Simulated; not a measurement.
# S2Sc2Cl2, LDA: a self-consistent calculation at fixed positions

Program: an electronic-structure code (development build), plane waves with its own PAW datasets. The cell is a known structure type with other elements put in, then strained and with its atoms displaced. It was generated, and needn't be a real material.

## Input

Lengths are in Å, energies in eV and positions fractional. Keys for the starting density, mixing and convergence are left out.

```yaml
crystal:
  lattice:
    - [4.282804, -0.0071, 0.004584]
    - [-2.147551, 3.697706, 0.013745]
    - [-2.133983, 1.273186, 8.765703]
  atoms:
    - { symbol: S, position: [0.422446, 0.626078, 0.160617] }
    - { symbol: S, position: [0.63756, 0.405755, 0.827009] }
    - { symbol: Sc, position: [0.517302, 0.484086, 0.507037] }
    - { symbol: Cl, position: [0.145603, 0.786716, 0.498564] }
    - { symbol: Cl, position: [0.799656, 0.147246, 0.502789] }
    - { symbol: Sc, position: [0.001038, 0.008635, 0.997439] }
kpoints:
  mp_grid: { grid: [5, 5, 2], shift: [0.5, 0.5, 0.5] }
magnetization:
  spin_polarized: false
scf:
  occupations: { method: fermi_dirac, width: 0.0324 }
  lower_state_search: "off"
hamiltonian:
  pseudopotentials: { kind: paw }
  xc: lda
basis:
  ecutwfc: 420
```

## Result

- Free energy: -8013.1643 eV per cell, -1335.5274 eV per atom (its zero depends on the PAW datasets)
- Energy extrapolated to zero smearing: -8013.1643 eV per cell
- Valence electrons: 48
- k-points at the start of the run: 25
- Spin: not polarised

Electrons near each atom are the smooth valence density's integral over a sphere (radii in Å: S 1.32, Sc 1.40, Cl 1.28). The spheres may overlap, only waves up to 11 Å⁻¹ are summed, and the values aren't ionic charges.

| Atom | Electrons |
|---|---|
| S 1 | 5.16 |
| S 2 | 5.18 |
| Sc 3 | 9.85 |
| Cl 4 | 6.49 |
| Cl 5 | 6.50 |
| Sc 6 | 9.15 |

Long-wave Fourier components of the smooth valence density, as its integral over the cell times exp(-iG·r), in electrons:

| h k l | d, Å | Re | Im |
|---|---|---|---|
| 0 0 1 | 8.762 | -7.40 | 0.88 |
| 0 0 2 | 4.381 | 21.9 | -0.89 |
| 1 -1 -1 | 3.675 | 0.17 | 1.95 |
| 1 0 0 | 3.667 | -1.42 | 2.52 |
| 0 1 0 | 3.654 | -1.80 | 0.21 |
| 1 -1 0 | 3.569 | 10.1 | -1.10 |
| 0 1 1 | 3.564 | 11.8 | -0.67 |
| 1 0 -1 | 3.556 | 11.2 | -1.55 |
| 1 -1 -2 | 3.235 | 2.82 | 0.39 |
| 1 0 1 | 3.233 | 4.06 | -0.77 |
| 0 1 -1 | 3.208 | 4.38 | 0.57 |
| 0 1 2 | 3.035 | 7.70 | 0.27 |
| 1 -1 1 | 3.028 | 9.32 | 1.61 |
| 1 0 -2 | 3.017 | 7.68 | -0.84 |

This state isn't known to be the ground state.
